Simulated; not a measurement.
# Ba2WO6Fe, PBE +U: a self-consistent calculation at fixed positions

Program: an electronic-structure code (development build), plane waves with its own PAW datasets. The cell matches entry 1533031 of the Crystallography Open Database, at 1.006 times its volume per atom.

## Input

Lengths are in Å, energies in eV and positions fractional. Keys for the starting density, mixing and convergence are left out.

```yaml
crystal:
  lattice:
    - [0.0, 4.07559554, 4.07559554]
    - [4.07559554, 0.0, 4.07559554]
    - [4.07559554, 4.07559554, 0.0]
  atoms:
    - { symbol: Ba, position: [0.25, 0.25, 0.25], spin: 0.0 }
    - { symbol: Ba, position: [0.75, 0.75, 0.75], spin: 0.0 }
    - { symbol: W, position: [0.0, 0.0, 0.0], spin: 1.0 }
    - { symbol: O, position: [0.7682, 0.2318, 0.2318], spin: 0.0 }
    - { symbol: O, position: [0.2318, 0.7682, 0.2318], spin: 0.0 }
    - { symbol: O, position: [0.2318, 0.7682, 0.7682], spin: 0.0 }
    - { symbol: O, position: [0.7682, 0.2318, 0.7682], spin: 0.0 }
    - { symbol: O, position: [0.2318, 0.2318, 0.7682], spin: 0.0 }
    - { symbol: O, position: [0.7682, 0.7682, 0.2318], spin: 0.0 }
    - { symbol: Fe, position: [0.5, 0.5, 0.5], spin: -4.0 }
  symmetry: { detect: false, time_reversal: true }
kpoints:
  mp_grid: { grid: [4, 4, 4], shift: [0.0, 0.0, 0.0] }
magnetization:
  spin_polarized: true
scf:
  occupations: { method: fermi_dirac }
  lower_state_search: "off"
hamiltonian:
  pseudopotentials: { kind: paw }
  xc: pbe
  hubbard:
    projectors: all-electron-ortho-atomic
    sites: [{ species: Fe, l: d, u_eff: 2.95 }]
basis:
  ecutwfc: 420
```

## Result

- Free energy: -30176.7188 eV per cell, -3017.6719 eV per atom (its zero depends on the PAW datasets)
- Energy extrapolated to zero smearing: -30176.7187 eV per cell
- Valence electrons: 86
- k-points at the start of the run: 36
- Spin: collinear
- Total spin moment of the cell: about -4.0 μB

Electrons near each atom are the smooth valence density's integral over a sphere (radii in Å: Ba 1.40, W 1.40, O 0.95, Fe 1.40). The spheres may overlap, only waves up to 11 Å⁻¹ are summed, and the values aren't ionic charges. The spin moments are the program's own, from other spheres that don't overlap.

| Atom | Electrons | Spin moment, μB |
|---|---|---|
| Ba 1 | 7.41 | 0.00 |
| Ba 2 | 7.41 | 0.00 |
| W 3 | 13.89 | -0.01 |
| O 4 | 5.76 | -0.03 |
| O 5 | 5.77 | -0.04 |
| O 6 | 5.76 | -0.03 |
| O 7 | 5.77 | -0.04 |
| O 8 | 5.77 | -0.04 |
| O 9 | 5.77 | -0.04 |
| Fe 10 | 15.21 | -3.48 |

Eigenvalues of the Hubbard occupation matrices (spin up; spin down):

- Fe 10 3d: 0.04 0.04 0.10 0.12 0.97; 0.99 0.99 0.99 1.00 1.00

Long-wave Fourier components of the smooth valence density, as its integral over the cell times exp(-iG·r), in electrons:

| h k l | d, Å | Re | Im |
|---|---|---|---|
| 0 0 1 | 4.706 | 0.40 | 0.00 |
| 0 1 0 | 4.706 | 0.40 | 0.00 |
| 1 0 0 | 4.706 | 0.37 | 0.00 |
| 1 1 1 | 4.706 | 0.37 | 0.00 |
| 0 1 1 | 4.076 | 22.2 | 0.00 |
| 1 0 1 | 4.076 | 22.3 | 0.00 |
| 1 1 0 | 4.076 | 22.3 | 0.00 |
| 0 1 -1 | 2.882 | 15.8 | 0.00 |
| 1 0 -1 | 2.882 | 15.8 | 0.00 |
| 1 1 2 | 2.882 | 15.8 | 0.00 |
| 1 2 1 | 2.882 | 15.8 | 0.00 |
| 1 -1 0 | 2.882 | 15.8 | 0.00 |
| 2 1 1 | 2.882 | 16.0 | 0.00 |
| 0 1 2 | 2.458 | -5.26 | 0.00 |

This state isn't known to be the ground state.
